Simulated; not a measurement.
# Ag5S4PCl2, PBE: a self-consistent calculation at fixed positions

Program: an electronic-structure code (development build), plane waves with its own PAW datasets. The cell is strained, with displaced atoms. It was generated, and needn't be a real material.

## Input

Lengths are in Å, energies in eV and positions fractional. Keys for the starting density, mixing and convergence are left out.

```yaml
crystal:
  lattice:
    - [-7.68863, 0.006473, -0.004979]
    - [0.004216, 0.002326, 6.504576]
    - [-0.002751, 5.762286, 3.25435]
  atoms:
    - { symbol: Ag, position: [0.535641, 0.414067, 0.978689] }
    - { symbol: Ag, position: [0.802448, 0.695698, 0.366218] }
    - { symbol: Ag, position: [0.191626, 0.047208, 0.61941] }
    - { symbol: Ag, position: [0.216265, 0.695808, 0.383909] }
    - { symbol: Ag, position: [0.792158, 0.079677, 0.612162] }
    - { symbol: S, position: [0.996908, 0.419741, 0.693831] }
    - { symbol: S, position: [0.996665, 0.127279, 0.322025] }
    - { symbol: P, position: [0.000884, 0.452453, 0.966134] }
    - { symbol: S, position: [0.226566, 0.630975, 0.011935] }
    - { symbol: S, position: [0.787129, 0.617869, 0.015293] }
    - { symbol: Cl, position: [0.540492, 0.929012, 0.34152] }
    - { symbol: Cl, position: [0.509988, 0.270883, 0.682585] }
kpoints:
  mp_grid: { grid: [3, 3, 3], shift: [0.5, 0.0, 0.0] }
magnetization:
  spin_polarized: false
scf:
  occupations: { method: fermi_dirac }
  lower_state_search: "off"
hamiltonian:
  pseudopotentials: { kind: paw }
  xc: pbe
basis:
  ecutwfc: 420
```

## Result

- Free energy: -44477.8052 eV per cell, -3706.4838 eV per atom (its zero depends on the PAW datasets)
- Energy extrapolated to zero smearing: -44477.8040 eV per cell
- Valence electrons: 138
- k-points at the start of the run: 14
- Spin: not polarised

Electrons near each atom are the smooth valence density's integral over a sphere (radii in Å: Ag 1.40, S 1.32, P 1.39, Cl 1.28). The spheres may overlap, only waves up to 11 Å⁻¹ are summed, and the values aren't ionic charges.

| Atom | Electrons |
|---|---|
| Ag 1 | 17.94 |
| Ag 2 | 17.96 |
| Ag 3 | 17.97 |
| Ag 4 | 17.84 |
| Ag 5 | 17.94 |
| S 6 | 5.60 |
| S 7 | 5.44 |
| P 8 | 5.33 |
| S 9 | 5.28 |
| S 10 | 5.46 |
| Cl 11 | 6.18 |
| Cl 12 | 6.17 |

Long-wave Fourier components of the smooth valence density, as its integral over the cell times exp(-iG·r), in electrons:

| h k l | d, Å | Re | Im |
|---|---|---|---|
| 1 0 0 | 7.689 | 7.36 | 6.05 |
| 0 0 1 | 5.761 | -28.4 | 1.38 |
| 0 1 1 | 5.666 | -2.73 | 2.07 |
| 0 1 0 | 5.663 | -1.37 | 6.67 |
| 1 0 1 | 4.614 | -20.7 | 1.71 |
| 1 0 -1 | 4.607 | -23.5 | 4.58 |
| 1 -1 0 | 4.564 | 5.27 | -13.0 |
| 1 -1 -1 | 4.562 | 5.89 | -14.5 |
| 1 1 1 | 4.561 | 6.88 | 13.4 |
| 1 1 0 | 4.555 | 16.1 | 7.78 |
| 2 0 0 | 3.844 | -23.4 | -7.83 |
| 0 1 2 | 3.308 | -51.1 | -29.5 |
| 0 1 -1 | 3.306 | -61.9 | -24.5 |
| 0 2 1 | 3.252 | 3.53 | 55.1 |

This state isn't known to be the ground state.
